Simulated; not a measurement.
# SnAg4, a composed functional: a self-consistent calculation at fixed positions

Program: an electronic-structure code (development build), plane waves with its own PAW datasets. The cell is a known structure type with other elements put in, at an estimated volume. It was generated, and needn't be a real material.

## Input

Lengths are in Å, energies in eV and positions fractional. Keys for the starting density, mixing and convergence are left out.

```yaml
crystal:
  lattice:
    - [4.951847, 0.0, 0.0]
    - [0.0, 4.951847, 0.0]
    - [0.0, 0.0, 4.951847]
  atoms:
    - { symbol: Sn, position: [0.0, 0.0, 0.0] }
    - { symbol: Ag, position: [0.25, 0.25, 0.25] }
    - { symbol: Ag, position: [0.75, 0.75, 0.25] }
    - { symbol: Ag, position: [0.25, 0.75, 0.75] }
    - { symbol: Ag, position: [0.75, 0.25, 0.75] }
kpoints:
  mp_grid: { grid: [4, 4, 4], shift: [0.5, 0.5, 0.5] }
magnetization:
  spin_polarized: false
scf:
  occupations: { method: cold, width: 0.0824 }
  lower_state_search: "off"
hamiltonian:
  pseudopotentials: { kind: paw }
  xc: { exchange: { rpw86: 0.45, slater: 0.55 }, correlation: pbe }
basis:
  ecutwfc: 420
```

## Result

- Free energy: -35962.2034 eV per cell, -7192.4407 eV per atom (its zero depends on the PAW datasets)
- Energy extrapolated to zero smearing: -35962.2025 eV per cell
- Valence electrons: 90
- k-points at the start of the run: 4
- Spin: not polarised

Electrons near each atom are the smooth valence density's integral over a sphere (radii in Å: Sn 1.40, Ag 1.40). The spheres may overlap, only waves up to 11 Å⁻¹ are summed, and the values aren't ionic charges.

| Atom | Electrons |
|---|---|
| Sn 1 | 13.84 |
| Ag 2 | 18.23 |
| Ag 3 | 18.23 |
| Ag 4 | 18.23 |
| Ag 5 | 18.23 |

Long-wave Fourier components of the smooth valence density, as its integral over the cell times exp(-iG·r), in electrons:

| h k l | d, Å | Re | Im |
|---|---|---|---|
| 0 0 1 | 4.952 | 11.2 | 0.00 |
| 0 1 0 | 4.952 | 11.2 | 0.00 |
| 1 0 0 | 4.952 | 11.2 | 0.00 |
| 0 1 1 | 3.502 | 9.11 | 0.00 |
| 0 1 -1 | 3.502 | 9.11 | 0.00 |
| 1 0 1 | 3.502 | 9.11 | 0.00 |
| 1 0 -1 | 3.502 | 9.11 | 0.00 |
| 1 1 0 | 3.502 | 9.11 | 0.00 |
| 1 -1 0 | 3.502 | 9.11 | 0.00 |
| 1 1 1 | 2.859 | 7.77 | 48.5 |
| 1 1 -1 | 2.859 | 7.77 | -48.5 |
| 1 -1 1 | 2.859 | 7.77 | -48.5 |
| 1 -1 -1 | 2.859 | 7.77 | 48.5 |
| 0 0 2 | 2.476 | -36.0 | 0.00 |

This state isn't known to be the ground state.
